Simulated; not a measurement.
# CrF6Mg, r2SCAN: a self-consistent calculation at fixed positions

Program: an electronic-structure code (development build), plane waves with its own PAW datasets. The cell is strained, with displaced atoms. It was generated, and needn't be a real material.

## Input

Lengths are in Å, energies in eV and positions fractional. Keys for the starting density, mixing and convergence are left out.

```yaml
crystal:
  lattice:
    - [5.167796, 0.020194, 0.034584]
    - [-2.566409, 4.415915, 0.002686]
    - [0.018102, -2.93082, 4.428678]
  atoms:
    - { symbol: Cr, position: [0.003284, 0.00153, 0.010292] }
    - { symbol: F, position: [0.240631, 0.898861, 0.759199] }
    - { symbol: F, position: [0.856618, 0.10724, 0.769245] }
    - { symbol: F, position: [0.649435, 0.499381, 0.747647] }
    - { symbol: F, position: [0.745605, 0.090515, 0.228785] }
    - { symbol: F, position: [0.147088, 0.90338, 0.242998] }
    - { symbol: F, position: [0.343272, 0.483545, 0.238784] }
    - { symbol: Mg, position: [0.50406, 0.999582, 0.509117] }
kpoints:
  mp_grid: { grid: [4, 5, 4], shift: [0.0, 0.5, 0.0] }
magnetization:
  spin_polarized: false
scf:
  occupations: { method: fermi_dirac }
  lower_state_search: "off"
hamiltonian:
  pseudopotentials: { kind: paw }
  xc: r2scan
basis:
  ecutwfc: 500
```

## Result

- Free energy: -10173.8590 eV per cell, -1271.7324 eV per atom (its zero depends on the PAW datasets)
- Energy extrapolated to zero smearing: -10173.6775 eV per cell
- Valence electrons: 66
- k-points at the start of the run: 42
- Spin: not polarised

Electrons near each atom are the smooth valence density's integral over a sphere (radii in Å: Cr 1.40, F 0.96, Mg 1.40). The spheres may overlap, only waves up to 11 Å⁻¹ are summed, and the values aren't ionic charges.

| Atom | Electrons |
|---|---|
| Cr 1 | 14.55 |
| F 2 | 6.75 |
| F 3 | 6.74 |
| F 4 | 6.74 |
| F 5 | 6.74 |
| F 6 | 6.75 |
| F 7 | 6.74 |
| Mg 8 | 9.89 |

Long-wave Fourier components of the smooth valence density, as its integral over the cell times exp(-iG·r), in electrons:

| h k l | d, Å | Re | Im |
|---|---|---|---|
| 0 0 1 | 4.442 | 5.50 | -0.16 |
| 1 0 0 | 4.265 | 3.50 | -0.23 |
| 1 -1 0 | 4.210 | 3.77 | -0.20 |
| 0 1 -1 | 4.189 | 4.47 | 0.04 |
| 1 -1 1 | 3.711 | 24.7 | -0.65 |
| 0 1 0 | 3.702 | 25.2 | -0.74 |
| 1 0 -1 | 3.689 | 25.4 | 0.70 |
| 1 0 1 | 2.693 | 9.15 | -0.66 |
| 1 -1 -1 | 2.657 | 8.30 | 2.11 |
| 0 1 -2 | 2.650 | 8.91 | 1.39 |
| 2 -1 0 | 2.584 | 1.60 | -1.15 |
| 1 1 -1 | 2.571 | 2.39 | -0.12 |
| 1 -2 1 | 2.554 | 1.26 | -0.92 |
| 1 -1 2 | 2.293 | 0.72 | 0.19 |

This state isn't known to be the ground state.
